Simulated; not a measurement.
# Li4C4N4, PBE: a self-consistent calculation at fixed positions

Program: an electronic-structure code (development build), plane waves with its own PAW datasets. The cell matches entry 9008984 of the Crystallography Open Database, at 1.002 times its volume per atom.

## Input

Lengths are in Å, energies in eV and positions fractional. Keys for the starting density, mixing and convergence are left out.

```yaml
crystal:
  lattice:
    - [6.523807, 0.0, 0.0]
    - [0.0, 8.735098, 0.0]
    - [0.0, 0.0, 3.732178]
  atoms:
    - { symbol: Li, position: [0.471, 0.374, 0.25] }
    - { symbol: Li, position: [0.529, 0.626, 0.75] }
    - { symbol: Li, position: [0.971, 0.126, 0.75] }
    - { symbol: Li, position: [0.029, 0.874, 0.25] }
    - { symbol: C, position: [0.261, 0.19, 0.25] }
    - { symbol: C, position: [0.739, 0.81, 0.75] }
    - { symbol: C, position: [0.761, 0.31, 0.75] }
    - { symbol: C, position: [0.239, 0.69, 0.25] }
    - { symbol: "N", position: [0.142, 0.094, 0.25] }
    - { symbol: "N", position: [0.858, 0.906, 0.75] }
    - { symbol: "N", position: [0.642, 0.406, 0.75] }
    - { symbol: "N", position: [0.358, 0.594, 0.25] }
kpoints:
  mp_grid: { grid: [3, 2, 5], shift: [0.0, 0.0, 0.0] }
magnetization:
  spin_polarized: false
scf:
  occupations: { method: fermi_dirac }
  lower_state_search: "off"
hamiltonian:
  pseudopotentials: { kind: paw }
  xc: pbe
basis:
  ecutwfc: 420
```

## Result

- Free energy: -3361.4698 eV per cell, -280.1225 eV per atom (its zero depends on the PAW datasets)
- Energy extrapolated to zero smearing: -3361.4698 eV per cell
- Valence electrons: 48
- k-points at the start of the run: 12
- Spin: not polarised

Electrons near each atom are the smooth valence density's integral over a sphere (radii in Å: Li 1.40, C 1.06, N 1.02). The spheres may overlap, only waves up to 11 Å⁻¹ are summed, and the values aren't ionic charges.

| Atom | Electrons |
|---|---|
| Li 1 | 3.00 |
| Li 2 | 3.00 |
| Li 3 | 3.00 |
| Li 4 | 3.00 |
| C 5 | 4.61 |
| C 6 | 4.61 |
| C 7 | 4.61 |
| C 8 | 4.61 |
| N 9 | 5.43 |
| N 10 | 5.43 |
| N 11 | 5.43 |
| N 12 | 5.43 |

Long-wave Fourier components of the smooth valence density, as its integral over the cell times exp(-iG·r), in electrons:

| h k l | d, Å | Re | Im |
|---|---|---|---|
| 1 1 0 | 5.227 | 15.4 | 0.00 |
| 1 -1 0 | 5.227 | 15.4 | 0.00 |
| 0 2 0 | 4.367 | -2.72 | 0.00 |
| 1 2 0 | 3.629 | -16.8 | 0.00 |
| 1 -2 0 | 3.629 | 16.8 | 0.00 |
| 2 0 0 | 3.262 | -5.46 | 0.00 |
| 1 0 1 | 3.240 | -22.7 | 0.00 |
| 1 0 -1 | 3.240 | 22.7 | 0.00 |
| 2 1 0 | 3.056 | -3.99 | 0.00 |
| 2 -1 0 | 3.056 | 3.99 | 0.00 |
| 1 1 1 | 3.037 | 1.15 | 0.00 |
| 1 1 -1 | 3.037 | -1.15 | 0.00 |
| 1 -1 1 | 3.037 | -1.15 | 0.00 |
| 1 -1 -1 | 3.037 | 1.15 | 0.00 |

This state isn't known to be the ground state.
